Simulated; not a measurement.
# GaAs, r2SCAN: a self-consistent calculation at fixed positions

Program: an electronic-structure code (development build), plane waves with its own PAW datasets. The cell is a known structure type with other elements put in, at an estimated volume. It was generated, and needn't be a real material.

## Input

Lengths are in Å, energies in eV and positions fractional. Keys for the starting density, mixing and convergence are left out.

```yaml
crystal:
  lattice:
    - [0.0, 2.83292, 2.83292]
    - [2.83292, 0.0, 2.83292]
    - [2.83292, 2.83292, 0.0]
  atoms:
    - { symbol: Ga, position: [0.0, 0.0, 0.0] }
    - { symbol: As, position: [0.25, 0.25, 0.25] }
kpoints:
  mp_grid: { grid: [6, 6, 6], shift: [0.0, 0.0, 0.0] }
magnetization:
  spin_polarized: false
scf:
  occupations: { method: fermi_dirac }
  lower_state_search: "off"
hamiltonian:
  pseudopotentials: { kind: paw }
  xc: r2scan
basis:
  ecutwfc: 500
```

## Result

- Free energy: -8655.7375 eV per cell, -4327.8687 eV per atom (its zero depends on the PAW datasets)
- Energy extrapolated to zero smearing: -8655.7374 eV per cell
- Valence electrons: 28
- k-points at the start of the run: 16
- Spin: not polarised

Electrons near each atom are the smooth valence density's integral over a sphere (radii in Å: Ga 1.40, As 1.40). The spheres may overlap, only waves up to 11 Å⁻¹ are summed, and the values aren't ionic charges.

| Atom | Electrons |
|---|---|
| Ga 1 | 12.07 |
| As 2 | 14.25 |

Long-wave Fourier components of the smooth valence density, as its integral over the cell times exp(-iG·r), in electrons:

| h k l | d, Å | Re | Im |
|---|---|---|---|
| 0 0 1 | 3.271 | 9.48 | -10.7 |
| 0 1 0 | 3.271 | 9.48 | -10.7 |
| 1 0 0 | 3.271 | 9.48 | -10.7 |
| 1 1 1 | 3.271 | 9.48 | 10.7 |
| 0 1 1 | 2.833 | -0.91 | 0.00 |
| 1 0 1 | 2.833 | -0.91 | 0.00 |
| 1 1 0 | 2.833 | -0.91 | 0.00 |
| 0 1 -1 | 2.003 | 14.1 | 0.00 |
| 1 0 -1 | 2.003 | 14.1 | 0.00 |
| 1 1 2 | 2.003 | 14.1 | 0.00 |
| 1 2 1 | 2.003 | 14.1 | 0.00 |
| 1 -1 0 | 2.003 | 14.1 | 0.00 |
| 2 1 1 | 2.003 | 14.1 | 0.00 |
| 0 1 2 | 1.708 | 6.04 | 5.93 |

This state isn't known to be the ground state.
